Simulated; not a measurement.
# Li2LuTeO6, PBE: a self-consistent calculation at fixed positions

Program: an electronic-structure code (development build), plane waves with its own PAW datasets. The cell is a known structure type with other elements put in, then strained and with its atoms displaced. It was generated, and needn't be a real material.

## Input

Lengths are in Å, energies in eV and positions fractional. Keys for the starting density, mixing and convergence are left out.

```yaml
crystal:
  lattice:
    - [5.40069, 0.002892, -0.001266]
    - [-2.69784, 4.677612, 0.003247]
    - [-2.70064, 1.560933, 4.826501]
  atoms:
    - { symbol: Li, position: [0.286328, 0.718989, 0.865064] }
    - { symbol: Li, position: [0.760861, 0.24066, 0.295123] }
    - { symbol: Lu, position: [0.990906, 0.994305, 0.9751] }
    - { symbol: Te, position: [0.502159, 0.501561, 0.512463] }
    - { symbol: O, position: [0.106281, 0.284628, 0.208701] }
    - { symbol: O, position: [0.714744, 0.606483, 0.224702] }
    - { symbol: O, position: [0.382089, 0.873772, 0.229163] }
    - { symbol: O, position: [0.234498, 0.384947, 0.736808] }
    - { symbol: O, position: [0.607675, 0.109221, 0.72887] }
    - { symbol: O, position: [0.883805, 0.763224, 0.72876] }
kpoints:
  mp_grid: { grid: [4, 4, 4], shift: [0.0, 0.0, 0.0] }
magnetization:
  spin_polarized: false
scf:
  occupations: { method: fermi_dirac }
  lower_state_search: "off"
hamiltonian:
  pseudopotentials: { kind: paw }
  xc: pbe
basis:
  ecutwfc: 420
```

## Result

- Free energy: -25528.4645 eV per cell, -2552.8464 eV per atom (its zero depends on the PAW datasets)
- Energy extrapolated to zero smearing: -25528.3445 eV per cell
- Valence electrons: 83
- k-points at the start of the run: 36
- Spin: not polarised

Electrons near each atom are the smooth valence density's integral over a sphere (radii in Å: Li 1.40, Lu 1.40, Te 1.40, O 0.95). The spheres may overlap, only waves up to 11 Å⁻¹ are summed, and the values aren't ionic charges.

| Atom | Electrons |
|---|---|
| Li 1 | 3.11 |
| Li 2 | 3.16 |
| Lu 3 | 23.47 |
| Te 4 | 14.17 |
| O 5 | 5.55 |
| O 6 | 5.60 |
| O 7 | 5.63 |
| O 8 | 5.66 |
| O 9 | 5.63 |
| O 10 | 5.70 |

Long-wave Fourier components of the smooth valence density, as its integral over the cell times exp(-iG·r), in electrons:

| h k l | d, Å | Re | Im |
|---|---|---|---|
| 0 0 1 | 4.825 | 10.5 | 3.88 |
| 1 0 0 | 4.453 | 7.72 | 1.25 |
| 0 1 0 | 4.451 | 7.35 | 1.14 |
| 1 -1 -1 | 4.450 | 7.74 | -3.41 |
| 0 1 1 | 3.931 | 29.0 | 6.04 |
| 1 0 -1 | 3.930 | 29.8 | -4.92 |
| 1 -1 0 | 3.925 | 29.1 | 3.75 |
| 1 -1 -2 | 2.863 | 24.3 | -1.73 |
| 1 0 1 | 2.863 | 25.5 | 0.98 |
| 0 1 -1 | 2.861 | 24.6 | -1.27 |
| 1 1 0 | 2.702 | 16.3 | 0.99 |
| 2 -1 -1 | 2.700 | 15.5 | -0.94 |
| 1 -2 -1 | 2.700 | 15.9 | -1.06 |
| 0 1 2 | 2.463 | 6.11 | 7.14 |

This state isn't known to be the ground state.
